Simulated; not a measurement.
# Ba2CaTePt6, HSE06: a self-consistent calculation at fixed positions

Program: an electronic-structure code (development build), plane waves with its own PAW datasets. The cell is a known structure type with other elements put in, at an estimated volume. It was generated, and needn't be a real material.

## Input

Lengths are in Å, energies in eV and positions fractional. Keys for the starting density, mixing and convergence are left out.

```yaml
crystal:
  lattice:
    - [0.0, 4.578132, 4.578132]
    - [4.578132, 0.0, 4.578132]
    - [4.578132, 4.578132, 0.0]
  atoms:
    - { symbol: Ba, position: [0.25, 0.25, 0.25] }
    - { symbol: Ba, position: [0.75, 0.75, 0.75] }
    - { symbol: Ca, position: [0.0, 0.0, 0.0] }
    - { symbol: Te, position: [0.5, 0.5, 0.5] }
    - { symbol: Pt, position: [0.731, 0.269, 0.269] }
    - { symbol: Pt, position: [0.269, 0.731, 0.269] }
    - { symbol: Pt, position: [0.269, 0.731, 0.731] }
    - { symbol: Pt, position: [0.731, 0.269, 0.731] }
    - { symbol: Pt, position: [0.269, 0.269, 0.731] }
    - { symbol: Pt, position: [0.731, 0.731, 0.269] }
kpoints:
  mp_grid: { grid: [2, 2, 2], shift: [0, 0, 0] }
magnetization:
  spin_polarized: false
scf:
  occupations: { method: fermi_dirac }
hamiltonian:
  pseudopotentials: { kind: paw }
  xc: hse06
basis:
  ecutwfc: 420
```

## Result

The hybrid ran on the mesh above. Its free energy and density were then corrected to a 4×4×4 mesh, by adding the change that a PBE run showed between the two meshes.

- Free energy: -95849.1065 eV per cell, -9584.9107 eV per atom (its zero depends on the PAW datasets)
- Valence electrons: 154
- k-points at the start of the run: 3
- Spin: not polarised

Electrons near each atom are the smooth valence density's integral over a sphere (radii in Å: Ba 1.40, Ca 1.40, Te 1.40, Pt 1.40). The spheres may overlap, only waves up to 11 Å⁻¹ are summed, and the values aren't ionic charges.

| Atom | Electrons |
|---|---|
| Ba 1 | 7.48 |
| Ba 2 | 7.48 |
| Ca 3 | 9.47 |
| Te 4 | 17.61 |
| Pt 5 | 17.58 |
| Pt 6 | 17.58 |
| Pt 7 | 17.58 |
| Pt 8 | 17.58 |
| Pt 9 | 17.58 |
| Pt 10 | 17.58 |

Long-wave Fourier components of the smooth valence density, as its integral over the cell times exp(-iG·r), in electrons:

| h k l | d, Å | Re | Im |
|---|---|---|---|
| 0 0 1 | 5.286 | -16.0 | 0.00 |
| 0 1 0 | 5.286 | -16.0 | 0.00 |
| 1 0 0 | 5.286 | -16.0 | 0.00 |
| 1 1 1 | 5.286 | -16.0 | 0.00 |
| 0 1 1 | 4.578 | 37.2 | 0.00 |
| 1 0 1 | 4.578 | 37.2 | 0.00 |
| 1 1 0 | 4.578 | 37.2 | 0.00 |
| 0 1 -1 | 3.237 | 1.61 | 0.00 |
| 1 0 -1 | 3.237 | 1.61 | 0.00 |
| 1 1 2 | 3.237 | 1.61 | 0.00 |
| 1 -1 0 | 3.237 | 1.61 | 0.00 |
| 1 2 1 | 3.237 | 1.61 | 0.00 |
| 2 1 1 | 3.237 | 1.61 | 0.00 |
| 1 1 -1 | 2.761 | -1.14 | 0.00 |

This state isn't known to be the ground state.
